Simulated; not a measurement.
# In4Ni4, PBEsol: a self-consistent calculation at fixed positions

Program: an electronic-structure code (development build), plane waves with its own PAW datasets. The cell is a known structure type with other elements put in, at an estimated volume. It was generated, and needn't be a real material.

## Input

Lengths are in Å, energies in eV and positions fractional. Keys for the starting density, mixing and convergence are left out.

```yaml
crystal:
  lattice:
    - [6.611663, 0.0, 0.0]
    - [0.0, 3.438792, 0.0]
    - [-0.35795, 0.0, 6.524986]
  atoms:
    - { symbol: In, position: [0.318, 0.25, 0.9211] }
    - { symbol: In, position: [0.682, 0.75, 0.0789] }
    - { symbol: Ni, position: [0.4737, 0.25, 0.3092] }
    - { symbol: Ni, position: [0.5263, 0.75, 0.6908] }
    - { symbol: Ni, position: [0.0076, 0.25, 0.1871] }
    - { symbol: Ni, position: [0.9924, 0.75, 0.8129] }
    - { symbol: In, position: [0.8215, 0.25, 0.5492] }
    - { symbol: In, position: [0.1785, 0.75, 0.4508] }
kpoints:
  mp_grid: { grid: [3, 5, 3], shift: [0.0, 0.0, 0.5] }
magnetization:
  spin_polarized: false
scf:
  occupations: { method: fermi_dirac, width: 0.0581 }
  lower_state_search: "off"
hamiltonian:
  pseudopotentials: { kind: paw }
  xc: pbesol
basis:
  ecutwfc: 420
```

## Result

- Free energy: -45320.4604 eV per cell, -5665.0576 eV per atom (its zero depends on the PAW datasets)
- Energy extrapolated to zero smearing: -45320.4272 eV per cell
- Valence electrons: 124
- k-points at the start of the run: 15
- Spin: not polarised

Electrons near each atom are the smooth valence density's integral over a sphere (radii in Å: In 1.40, Ni 1.38). The spheres may overlap, only waves up to 11 Å⁻¹ are summed, and the values aren't ionic charges.

| Atom | Electrons |
|---|---|
| In 1 | 11.50 |
| In 2 | 11.50 |
| Ni 3 | 17.38 |
| Ni 4 | 17.38 |
| Ni 5 | 17.39 |
| Ni 6 | 17.39 |
| In 7 | 11.57 |
| In 8 | 11.57 |

Long-wave Fourier components of the smooth valence density, as the integral over the cell of the density times exp(-iG·r), in electrons:

| h k l | d, Å | Re | Im |
|---|---|---|---|
| 1 0 0 | 6.602 | 0.87 | 0.00 |
| 0 0 1 | 6.525 | -0.93 | 0.00 |
| 1 0 -1 | 4.773 | 11.0 | 0.00 |
| 1 0 1 | 4.519 | 4.90 | 0.00 |
| 2 0 0 | 3.301 | 34.4 | 0.00 |
| 0 0 2 | 3.263 | -18.8 | 0.00 |
| 1 1 0 | 3.050 | -5.94 | 0.00 |
| 1 -1 0 | 3.050 | 5.94 | 0.00 |
| 0 1 1 | 3.042 | -38.9 | 0.00 |
| 0 1 -1 | 3.042 | 38.9 | 0.00 |
| 2 0 -1 | 3.013 | 4.51 | 0.00 |
| 1 0 -2 | 2.991 | -18.8 | 0.00 |
| 2 0 1 | 2.882 | -1.75 | 0.00 |
| 1 0 2 | 2.863 | 22.9 | 0.00 |

This state isn't known to be the ground state. Spin polarisation was switched off, and a magnetic state may lie much lower.
